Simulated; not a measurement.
# Se4Cm2, r2SCAN +U: a self-consistent calculation at fixed positions

Program: an electronic-structure code (development build), plane waves with its own PAW datasets. The cell is a known structure type with other elements put in, then strained and with its atoms displaced. It was generated, and needn't be a real material.

## Input

Lengths are in Å, energies in eV and positions fractional. Keys for the starting density, mixing and convergence are left out.

```yaml
crystal:
  lattice:
    - [4.118797, -0.052927, -0.111712]
    - [-0.052927, 4.167163, -0.062408]
    - [-0.227919, -0.127328, 8.12384]
  atoms:
    - { symbol: Se, position: [0.01836, 0.006103, 0.996252] }
    - { symbol: Se, position: [0.548941, 0.47495, 0.016013] }
    - { symbol: Se, position: [0.555966, 0.055899, 0.614923] }
    - { symbol: Se, position: [0.030092, 0.492701, 0.369648] }
    - { symbol: Cm, position: [0.497823, 0.995997, 0.252315], spin: 7.0 }
    - { symbol: Cm, position: [0.966866, 0.458959, 0.757768], spin: -7.0 }
kpoints:
  mp_grid: { grid: [5, 4, 3], shift: [0.0, 0.0, 0.5] }
magnetization:
  spin_polarized: true
scf:
  occupations: { method: fermi_dirac, width: 0.0109 }
hamiltonian:
  pseudopotentials: { kind: paw }
  xc: r2scan
  hubbard:
    projectors: all-electron-ortho-atomic
    sites: [{ species: Cm, l: f, u_eff: 4.06 }]
    double_counting: amf
basis:
  ecutwfc: 500
```

## Result

- Free energy: -54327.5538 eV per cell, -9054.5923 eV per atom (its zero depends on the PAW datasets)
- Energy extrapolated to zero smearing: -54327.5535 eV per cell
- Valence electrons: 100
- k-points at the start of the run: 31
- Spin: collinear
- Total spin moment of the cell: about 0.0 μB

Electrons near each atom are the smooth valence density's integral over a sphere (radii in Å: Se 1.40, Cm 1.40). The spheres may overlap, only waves up to 11 Å⁻¹ are summed, and the values aren't ionic charges. The spin moments are the program's own, from other spheres that don't overlap.

| Atom | Electrons | Spin moment, μB |
|---|---|---|
| Se 1 | 15.17 | 0.00 |
| Se 2 | 15.16 | 0.01 |
| Se 3 | 15.21 | 0.01 |
| Se 4 | 15.09 | 0.01 |
| Cm 5 | 15.33 | 0.93 |
| Cm 6 | 15.42 | -0.90 |

Long-wave Fourier components of the smooth valence density, as its integral over the cell times exp(-iG·r), in electrons:

| h k l | d, Å | Re | Im |
|---|---|---|---|
| 0 0 1 | 8.112 | 8.87 | -2.23 |
| 0 1 0 | 4.165 | -0.22 | -10.5 |
| 1 0 0 | 4.113 | 0.81 | 6.81 |
| 0 0 2 | 4.056 | 1.58 | -0.34 |
| 1 0 -1 | 3.754 | 8.41 | -6.95 |
| 0 1 -1 | 3.753 | -6.29 | 5.50 |
| 0 1 1 | 3.658 | 4.64 | -3.16 |
| 1 0 1 | 3.589 | -4.91 | 8.02 |
| 1 0 -2 | 2.972 | -7.42 | -23.3 |
| 1 -1 0 | 2.966 | -19.8 | -2.60 |
| 0 1 -2 | 2.953 | 5.30 | 18.6 |
| 1 1 0 | 2.888 | -14.9 | 0.71 |
| 0 1 2 | 2.861 | -1.31 | -18.8 |
| 1 0 2 | 2.811 | 4.97 | 23.9 |

A later search on this cell and these settings reached a state 1.1 meV per atom lower, so the state above isn't the ground state. An open f shell has many self-consistent states, and a run often ends in a higher one.
